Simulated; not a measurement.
# Si4O2N4, a composed functional: a self-consistent calculation at fixed positions

Program: an electronic-structure code (development build), plane waves with its own PAW datasets. The cell is a known structure type with other elements put in, at an estimated volume, with no exact symmetry. It was generated, and needn't be a real material.

## Input

Lengths are in Å, energies in eV and positions fractional. Keys for the starting density, mixing and convergence are left out.

```yaml
crystal:
  lattice:
    - [4.50112935, 2.77684085, 0.20162876]
    - [4.5702614, -2.88846164, 0.14475831]
    - [-0.18938227, -0.05020208, -4.9016094]
  atoms:
    - { symbol: Si, position: [0.331345, 0.024489, 0.733898] }
    - { symbol: Si, position: [0.657548, 0.982338, 0.22961] }
    - { symbol: Si, position: [0.973872, 0.672936, 0.728938] }
    - { symbol: Si, position: [0.02401, 0.332763, 0.228232] }
    - { symbol: O, position: [0.223822, 0.77688, 0.779204] }
    - { symbol: O, position: [0.799419, 0.221149, 0.276697] }
    - { symbol: "N", position: [0.332185, 0.092768, 0.374818] }
    - { symbol: "N", position: [0.662344, 0.897814, 0.872211] }
    - { symbol: "N", position: [0.917096, 0.656295, 0.368365] }
    - { symbol: "N", position: [0.098556, 0.346197, 0.875693] }
kpoints:
  mp_grid: { grid: [4, 4, 4], shift: [0.0, 0.0, 0.5] }
magnetization:
  spin_polarized: false
scf:
  occupations: { method: fermi_dirac }
  lower_state_search: "off"
hamiltonian:
  pseudopotentials: { kind: paw }
  xc: { exchange: { b88: 0.64, slater: 0.36 }, correlation: pbe }
basis:
  ecutwfc: 420
```

## Result

- Free energy: -5137.7784 eV per cell, -513.7778 eV per atom (its zero depends on the PAW datasets)
- Energy extrapolated to zero smearing: -5137.7784 eV per cell
- Valence electrons: 48
- k-points at the start of the run: 32
- Spin: not polarised

Electrons near each atom are the smooth valence density's integral over a sphere (radii in Å: Si 1.40, O 0.95, N 1.02). The spheres may overlap, only waves up to 11 Å⁻¹ are summed, and the values aren't ionic charges.

| Atom | Electrons |
|---|---|
| Si 1 | 5.59 |
| Si 2 | 5.13 |
| Si 3 | 5.73 |
| Si 4 | 6.16 |
| O 5 | 5.88 |
| O 6 | 5.90 |
| N 7 | 5.25 |
| N 8 | 5.32 |
| N 9 | 5.24 |
| N 10 | 5.20 |

Long-wave Fourier components of the smooth valence density, as its integral over the cell times exp(-iG·r), in electrons:

| h k l | d, Å | Re | Im |
|---|---|---|---|
| 0 0 1 | 4.890 | 0.25 | -0.11 |
| 0 1 0 | 4.857 | 6.33 | 0.22 |
| 1 0 0 | 4.746 | 7.48 | -0.70 |
| 1 1 0 | 4.524 | -10.2 | -0.67 |
| 1 0 -1 | 3.510 | -9.59 | 1.37 |
| 0 1 -1 | 3.486 | 9.74 | 0.07 |
| 1 1 -1 | 3.457 | 0.50 | 0.29 |
| 0 1 1 | 3.407 | -9.91 | 0.04 |
| 1 0 1 | 3.310 | 8.68 | -0.69 |
| 1 1 1 | 3.200 | -0.94 | 0.09 |
| 1 -1 0 | 2.832 | -8.70 | 0.59 |
| 1 2 0 | 2.691 | -5.59 | -0.61 |
| 2 1 0 | 2.634 | -4.22 | 0.31 |
| 1 -1 -1 | 2.474 | 3.74 | 7.98 |

This state isn't known to be the ground state.
